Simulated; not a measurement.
# PtLa2Si4Al6, a composed functional: a self-consistent calculation at fixed positions

Program: an electronic-structure code (development build), plane waves with its own PAW datasets. The cell is a known structure type with other elements put in, then strained and with its atoms displaced. It was generated, and needn't be a real material.

## Input

Lengths are in Å, energies in eV and positions fractional. Keys for the starting density, mixing and convergence are left out.

```yaml
crystal:
  lattice:
    - [4.205792, -0.033965, 0.014608]
    - [-2.132311, 3.633059, -0.03898]
    - [-2.052939, 1.072701, 17.26359]
  atoms:
    - { symbol: Pt, position: [0.991326, 0.974596, 0.994642] }
    - { symbol: La, position: [0.452184, 0.642003, 0.294011] }
    - { symbol: La, position: [0.557028, 0.389928, 0.694102] }
    - { symbol: Si, position: [0.103817, 0.808728, 0.408482] }
    - { symbol: Si, position: [0.83084, 0.20356, 0.592504] }
    - { symbol: Al, position: [0.730907, 0.386618, 0.042089] }
    - { symbol: Al, position: [0.332276, 0.682354, 0.937283] }
    - { symbol: Al, position: [0.827109, 0.190563, 0.44101] }
    - { symbol: Al, position: [0.155336, 0.746814, 0.55319] }
    - { symbol: Si, position: [0.703287, 0.325712, 0.188093] }
    - { symbol: Si, position: [0.333584, 0.724595, 0.798672] }
    - { symbol: Al, position: [0.136961, 0.007262, 0.149997] }
    - { symbol: Al, position: [0.985681, 0.017091, 0.852124] }
kpoints:
  mp_grid: { grid: [5, 5, 1], shift: [0.5, 0.0, 0.0] }
magnetization:
  spin_polarized: false
scf:
  occupations: { method: fermi_dirac }
  lower_state_search: "off"
hamiltonian:
  pseudopotentials: { kind: paw }
  xc: { exchange: { b88: 0.85, pbe: 0.15 }, correlation: pbe }
basis:
  ecutwfc: 420
```

## Result

- Free energy: -30892.6327 eV per cell, -2376.3564 eV per atom (its zero depends on the PAW datasets)
- Energy extrapolated to zero smearing: -30892.5521 eV per cell
- Valence electrons: 74
- k-points at the start of the run: 13
- Spin: not polarised

Electrons near each atom are the smooth valence density's integral over a sphere (radii in Å: Pt 1.40, La 1.40, Si 1.40, Al 1.40). The spheres may overlap, only waves up to 11 Å⁻¹ are summed, and the values aren't ionic charges.

| Atom | Electrons |
|---|---|
| Pt 1 | 17.34 |
| La 2 | 8.29 |
| La 3 | 8.36 |
| Si 4 | 3.58 |
| Si 5 | 3.74 |
| Al 6 | 2.41 |
| Al 7 | 2.31 |
| Al 8 | 2.21 |
| Al 9 | 2.40 |
| Si 10 | 3.65 |
| Si 11 | 3.53 |
| Al 12 | 2.30 |
| Al 13 | 2.24 |

Long-wave Fourier components of the smooth valence density, as its integral over the cell times exp(-iG·r), in electrons:

| h k l | d, Å | Re | Im |
|---|---|---|---|
| 0 0 1 | 17.279 | 10.7 | 0.71 |
| 0 0 2 | 8.640 | 5.11 | 0.15 |
| 0 0 3 | 5.760 | 21.1 | 2.82 |
| 0 0 4 | 4.320 | 14.5 | 2.95 |
| 1 -1 -1 | 3.648 | 8.51 | -1.96 |
| 1 -1 0 | 3.632 | 11.9 | -1.91 |
| 0 1 0 | 3.611 | 6.13 | 3.07 |
| 1 0 0 | 3.601 | 5.33 | 1.20 |
| 1 0 -1 | 3.577 | 13.9 | -0.13 |
| 0 1 1 | 3.572 | 17.9 | 2.20 |
| 1 -1 -2 | 3.510 | 14.3 | -3.18 |
| 0 1 -1 | 3.498 | 8.40 | 2.03 |
| 1 0 1 | 3.475 | 11.3 | 0.19 |
| 1 -1 1 | 3.468 | 16.9 | -0.71 |

This state isn't known to be the ground state.
